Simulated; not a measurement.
# Ba2Al4Ge8, r2SCAN: a self-consistent calculation at fixed positions

Program: an electronic-structure code (development build), plane waves with its own PAW datasets. The cell is a known structure type with other elements put in, at an estimated volume. It was generated, and needn't be a real material.

## Input

Lengths are in Å, energies in eV and positions fractional. Keys for the starting density, mixing and convergence are left out.

```yaml
crystal:
  lattice:
    - [2.897976, 5.019437, 0.0]
    - [-2.897976, 5.019437, 0.0]
    - [0.0, 0.0, 9.760087]
  atoms:
    - { symbol: Ba, position: [0.0, 0.0, 0.25] }
    - { symbol: Ba, position: [0.0, 0.0, 0.75] }
    - { symbol: Al, position: [0.3333, 0.3334, 0.051] }
    - { symbol: Al, position: [0.6666, 0.6667, 0.551] }
    - { symbol: Al, position: [0.3333, 0.3334, 0.449] }
    - { symbol: Al, position: [0.6667, 0.6667, 0.949] }
    - { symbol: Ge, position: [0.3333, 0.3334, 0.25] }
    - { symbol: Ge, position: [0.6666, 0.6667, 0.75] }
    - { symbol: Ge, position: [0.343, 0.657, 0.0] }
    - { symbol: Ge, position: [0.343, 0.0, 0.5] }
    - { symbol: Ge, position: [0.0, 0.343, 0.0] }
    - { symbol: Ge, position: [0.657, 0.343, 0.5] }
    - { symbol: Ge, position: [0.657, 0.0, 0.0] }
    - { symbol: Ge, position: [0.0, 0.657, 0.5] }
kpoints:
  mp_grid: { grid: [4, 4, 2], shift: [0.0, 0.0, 0.5] }
magnetization:
  spin_polarized: false
scf:
  occupations: { method: fermi_dirac }
  lower_state_search: "off"
hamiltonian:
  pseudopotentials: { kind: paw }
  xc: r2scan
basis:
  ecutwfc: 500
```

## Result

- Free energy: -48481.6398 eV per cell, -3462.9743 eV per atom (its zero depends on the PAW datasets)
- Energy extrapolated to zero smearing: -48481.5572 eV per cell
- Valence electrons: 144
- k-points at the start of the run: 16
- Spin: not polarised

Electrons near each atom are the smooth valence density's integral over a sphere (radii in Å: Ba 1.40, Al 1.40, Ge 1.40). The spheres may overlap, only waves up to 11 Å⁻¹ are summed, and the values aren't ionic charges.

| Atom | Electrons |
|---|---|
| Ba 1 | 7.48 |
| Ba 2 | 7.48 |
| Al 3 | 4.41 |
| Al 4 | 4.40 |
| Al 5 | 4.40 |
| Al 6 | 4.41 |
| Ge 7 | 13.63 |
| Ge 8 | 13.63 |
| Ge 9 | 13.51 |
| Ge 10 | 13.51 |
| Ge 11 | 13.52 |
| Ge 12 | 13.52 |
| Ge 13 | 13.52 |
| Ge 14 | 13.51 |

Long-wave Fourier components of the smooth valence density, as its integral over the cell times exp(-iG·r), in electrons:

| h k l | d, Å | Re | Im |
|---|---|---|---|
| 0 1 0 | 5.019 | -5.16 | 0.00 |
| 1 0 0 | 5.019 | -5.16 | 0.00 |
| 1 1 0 | 5.019 | -5.15 | 0.00 |
| 0 0 2 | 4.880 | 40.8 | 0.00 |
| 0 1 1 | 4.464 | -21.8 | 0.01 |
| 0 1 -1 | 4.464 | 21.8 | -0.01 |
| 1 0 1 | 4.464 | -21.8 | -0.01 |
| 1 0 -1 | 4.464 | 21.8 | 0.01 |
| 1 1 1 | 4.464 | 21.8 | 0.00 |
| 1 1 -1 | 4.464 | -21.8 | 0.00 |
| 0 1 2 | 3.499 | -1.83 | 0.00 |
| 0 1 -2 | 3.499 | -1.83 | 0.00 |
| 1 0 2 | 3.499 | -1.83 | 0.00 |
| 1 0 -2 | 3.499 | -1.83 | 0.00 |

This state isn't known to be the ground state.
